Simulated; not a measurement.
# Rb4Au2Na2O8, a composed functional: a self-consistent calculation at fixed positions

Program: an electronic-structure code (development build), plane waves with its own PAW datasets. The cell is a slab in vacuum. It was generated, and needn't be a real material.

## Input

Lengths are in Å, energies in eV and positions fractional. Keys for the starting density, mixing and convergence are left out.

```yaml
crystal:
  lattice:
    - [5.992196, 0.0, 0.0]
    - [0.061237, -6.015851, 0.0]
    - [0.0, 0.0, 16.746764]
  atoms:
    - { symbol: Rb, position: [0.269078, 0.253551, 0.436252] }
    - { symbol: Rb, position: [0.761246, 0.651895, 0.439042] }
    - { symbol: Rb, position: [0.253184, 0.841178, 0.090538] }
    - { symbol: Rb, position: [0.755083, 0.073619, 0.275493] }
    - { symbol: Au, position: [0.276546, 0.746118, 0.316118] }
    - { symbol: Au, position: [0.733152, 0.195161, 0.053862] }
    - { symbol: Na, position: [0.263363, 0.34323, 0.194052] }
    - { symbol: Na, position: [0.755928, 0.595467, 0.167651] }
    - { symbol: O, position: [0.266701, 0.738938, 0.426048] }
    - { symbol: O, position: [0.748096, 0.13871, 0.448834] }
    - { symbol: O, position: [0.254047, 0.987489, 0.269414] }
    - { symbol: O, position: [0.756739, 0.93458, 0.082523] }
    - { symbol: O, position: [0.020462, 0.58655, 0.27748] }
    - { symbol: O, position: [0.532381, 0.332158, 0.089818] }
    - { symbol: O, position: [0.984804, 0.347354, 0.088894] }
    - { symbol: O, position: [0.468357, 0.575312, 0.269187] }
kpoints:
  mp_grid: { grid: [3, 3, 1], shift: [0.0, 0.0, 0.0] }
magnetization:
  spin_polarized: false
scf:
  occupations: { method: fermi_dirac }
  lower_state_search: "off"
hamiltonian:
  pseudopotentials: { kind: paw }
  xc: { exchange: slater, correlation: lyp }
basis:
  ecutwfc: 420
```

## Result

- Free energy: -45305.0290 eV per cell, -2831.5643 eV per atom (its zero depends on the PAW datasets)
- Energy extrapolated to zero smearing: -45304.7935 eV per cell
- Valence electrons: 140
- k-points at the start of the run: 5
- Spin: not polarised

Electrons near each atom are the smooth valence density's integral over a sphere (radii in Å: Rb 1.40, Au 1.40, Na 1.40, O 0.95). The spheres may overlap, only waves up to 11 Å⁻¹ are summed, and the values aren't ionic charges.

| Atom | Electrons |
|---|---|
| Rb 1 | 7.42 |
| Rb 2 | 7.43 |
| Rb 3 | 7.41 |
| Rb 4 | 7.43 |
| Au 5 | 19.68 |
| Au 6 | 19.98 |
| Na 7 | 8.42 |
| Na 8 | 8.37 |
| O 9 | 5.55 |
| O 10 | 5.31 |
| O 11 | 5.83 |
| O 12 | 5.85 |
| O 13 | 5.52 |
| O 14 | 6.02 |
| O 15 | 5.55 |
| O 16 | 5.73 |

Long-wave Fourier components of the smooth valence density, as its integral over the cell times exp(-iG·r), in electrons:

| h k l | d, Å | Re | Im |
|---|---|---|---|
| 0 0 1 | 16.747 | 9.05 | -90.8 |
| 0 0 2 | 8.373 | -2.41 | -6.71 |
| 0 1 0 | 6.016 | -1.92 | -0.01 |
| 1 0 0 | 5.992 | -5.30 | 0.47 |
| 0 1 1 | 5.662 | 13.1 | -16.4 |
| 0 1 -1 | 5.662 | -6.61 | -28.0 |
| 1 0 1 | 5.642 | -10.8 | 25.9 |
| 1 0 -1 | 5.642 | 11.3 | 18.9 |
| 0 0 3 | 5.582 | 6.99 | -29.5 |
| 0 1 2 | 4.886 | -13.1 | -21.1 |
| 0 1 -2 | 4.886 | 34.5 | -25.3 |
| 1 0 2 | 4.873 | 23.8 | 26.1 |
| 1 0 -2 | 4.873 | -23.2 | 28.2 |
| 1 1 0 | 4.267 | 23.0 | 6.81 |

This state isn't known to be the ground state.
